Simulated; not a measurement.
# Tl2Si12, a composed functional: a self-consistent calculation at fixed positions

Program: an electronic-structure code (development build), plane waves with its own PAW datasets. The cell is a known structure type with other elements put in, then strained and with its atoms displaced. It was generated, and needn't be a real material.

## Input

Lengths are in Å, energies in eV and positions fractional. Keys for the starting density, mixing and convergence are left out.

```yaml
crystal:
  lattice:
    - [4.303561, 0.006815, -0.000366]
    - [2.143893, -4.959894, 0.006237]
    - [0.000978, 0.014816, -11.486086]
  atoms:
    - { symbol: Tl, position: [0.201096, 0.460515, 0.751884] }
    - { symbol: Tl, position: [0.705251, 0.536371, 0.252581] }
    - { symbol: Si, position: [0.269261, 0.516347, 0.468264] }
    - { symbol: Si, position: [0.730783, 0.522786, 0.951913] }
    - { symbol: Si, position: [0.753302, 0.518894, 0.543918] }
    - { symbol: Si, position: [0.216166, 0.524723, 0.03892] }
    - { symbol: Si, position: [0.553352, 0.88714, 0.6399] }
    - { symbol: Si, position: [0.382087, 0.1382, 0.131165] }
    - { symbol: Si, position: [0.413958, 0.13289, 0.355198] }
    - { symbol: Si, position: [0.557316, 0.871618, 0.837992] }
    - { symbol: Si, position: [0.005347, 0.002812, 0.406601] }
    - { symbol: Si, position: [0.989781, 0.071402, 0.904933] }
    - { symbol: Si, position: [0.968856, 0.050387, 0.59334] }
    - { symbol: Si, position: [0.023547, 0.953549, 0.072706] }
kpoints:
  mp_grid: { grid: [5, 4, 2], shift: [0.5, 0.5, 0.0] }
magnetization:
  spin_polarized: false
scf:
  occupations: { method: gaussian, width: 0.1362 }
  lower_state_search: "off"
hamiltonian:
  pseudopotentials: { kind: paw }
  xc: { exchange: { b88: 0.19, pbe: 0.81 }, correlation: vwn5 }
basis:
  ecutwfc: 420
```

## Result

- Free energy: -30898.5651 eV per cell, -2207.0404 eV per atom (its zero depends on the PAW datasets)
- Energy extrapolated to zero smearing: -30898.5558 eV per cell
- Valence electrons: 74
- k-points at the start of the run: 20
- Spin: not polarised

Electrons near each atom are the smooth valence density's integral over a sphere (radii in Å: Tl 1.40, Si 1.40). The spheres may overlap, only waves up to 11 Å⁻¹ are summed, and the values aren't ionic charges.

| Atom | Electrons |
|---|---|
| Tl 1 | 11.34 |
| Tl 2 | 11.29 |
| Si 3 | 3.68 |
| Si 4 | 3.84 |
| Si 5 | 3.89 |
| Si 6 | 3.91 |
| Si 7 | 3.90 |
| Si 8 | 3.63 |
| Si 9 | 3.65 |
| Si 10 | 3.77 |
| Si 11 | 3.79 |
| Si 12 | 3.88 |
| Si 13 | 3.79 |
| Si 14 | 4.04 |

Long-wave Fourier components of the smooth valence density, as its integral over the cell times exp(-iG·r), in electrons:

| h k l | d, Å | Re | Im |
|---|---|---|---|
| 0 0 1 | 11.486 | -0.08 | 1.28 |
| 0 0 2 | 5.743 | -9.04 | 0.56 |
| 0 1 0 | 4.963 | -12.8 | -0.40 |
| 0 1 -1 | 4.560 | -0.57 | 0.00 |
| 0 1 1 | 4.552 | 0.28 | 0.55 |
| 1 0 0 | 3.953 | 1.24 | -0.73 |
| 1 1 0 | 3.944 | -3.85 | -2.88 |
| 0 0 3 | 3.829 | 0.57 | -0.30 |
| 0 1 -2 | 3.760 | 11.4 | 0.79 |
| 0 1 2 | 3.750 | 12.6 | 0.02 |
| 1 0 1 | 3.739 | 12.0 | 3.51 |
| 1 0 -1 | 3.736 | -10.4 | -5.31 |
| 1 1 -1 | 3.731 | 11.1 | 4.94 |
| 1 1 1 | 3.729 | -11.7 | -4.83 |

This state isn't known to be the ground state.
